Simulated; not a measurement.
# Si8Sr4, PBE: a self-consistent calculation at fixed positions

Program: an electronic-structure code (development build), plane waves with its own PAW datasets. The cell is a slab in vacuum. It was generated, and needn't be a real material.

## Input

Lengths are in Å, energies in eV and positions fractional. Keys for the starting density, mixing and convergence are left out.

```yaml
crystal:
  lattice:
    - [6.499786, 0.0, 0.0]
    - [-0.398103, -6.249833, 0.0]
    - [0.0, 0.0, 17.175413]
  atoms:
    - { symbol: Si, position: [0.449225, 0.4478, 0.056781] }
    - { symbol: Si, position: [0.719731, 0.329387, 0.36268] }
    - { symbol: Si, position: [0.594962, 0.047587, 0.255651] }
    - { symbol: Si, position: [0.349358, 0.206277, 0.177169] }
    - { symbol: Si, position: [0.060467, 0.916175, 0.126132] }
    - { symbol: Si, position: [0.830474, 0.815067, 0.230706] }
    - { symbol: Si, position: [0.975198, 0.547901, 0.325572] }
    - { symbol: Si, position: [0.180509, 0.689074, 0.03218] }
    - { symbol: Sr, position: [0.152395, 0.133284, 0.342436] }
    - { symbol: Sr, position: [0.401458, 0.566435, 0.244799] }
    - { symbol: Sr, position: [0.916329, 0.367021, 0.152232] }
    - { symbol: Sr, position: [0.672888, 0.857412, 0.054492] }
kpoints:
  mp_grid: { grid: [3, 3, 1], shift: [0.0, 0.5, 0.0] }
magnetization:
  spin_polarized: false
scf:
  occupations: { method: fermi_dirac }
  lower_state_search: "off"
hamiltonian:
  pseudopotentials: { kind: paw }
  xc: pbe
basis:
  ecutwfc: 420
```

## Result

- Free energy: -19260.8984 eV per cell, -1605.0749 eV per atom (its zero depends on the PAW datasets)
- Energy extrapolated to zero smearing: -19260.7731 eV per cell
- Valence electrons: 72
- k-points at the start of the run: 5
- Spin: not polarised

Electrons near each atom are the smooth valence density's integral over a sphere (radii in Å: Si 1.40, Sr 1.40). The spheres may overlap, only waves up to 11 Å⁻¹ are summed, and the values aren't ionic charges.

| Atom | Electrons |
|---|---|
| Si 1 | 3.12 |
| Si 2 | 3.23 |
| Si 3 | 3.43 |
| Si 4 | 3.40 |
| Si 5 | 3.40 |
| Si 6 | 3.47 |
| Si 7 | 3.38 |
| Si 8 | 3.19 |
| Sr 9 | 8.05 |
| Sr 10 | 8.20 |
| Sr 11 | 8.09 |
| Sr 12 | 8.09 |

Long-wave Fourier components of the smooth valence density, as its integral over the cell times exp(-iG·r), in electrons:

| h k l | d, Å | Re | Im |
|---|---|---|---|
| 0 0 1 | 17.175 | 17.6 | -51.3 |
| 0 0 2 | 8.588 | -14.3 | -10.6 |
| 1 0 0 | 6.487 | 2.14 | 0.43 |
| 0 1 0 | 6.250 | -3.51 | -1.83 |
| 1 0 1 | 6.068 | -4.27 | 2.10 |
| 1 0 -1 | 6.068 | -1.88 | 7.12 |
| 0 1 1 | 5.873 | -5.81 | 12.5 |
| 0 1 -1 | 5.873 | 4.13 | 5.00 |
| 0 0 3 | 5.725 | 6.78 | -3.35 |
| 1 0 2 | 5.176 | 5.08 | 6.06 |
| 1 0 -2 | 5.176 | -7.00 | 2.87 |
| 0 1 2 | 5.053 | 10.2 | 9.13 |
| 0 1 -2 | 5.053 | -1.12 | 4.61 |
| 1 -1 0 | 4.651 | 5.50 | 7.37 |

This state isn't known to be the ground state.
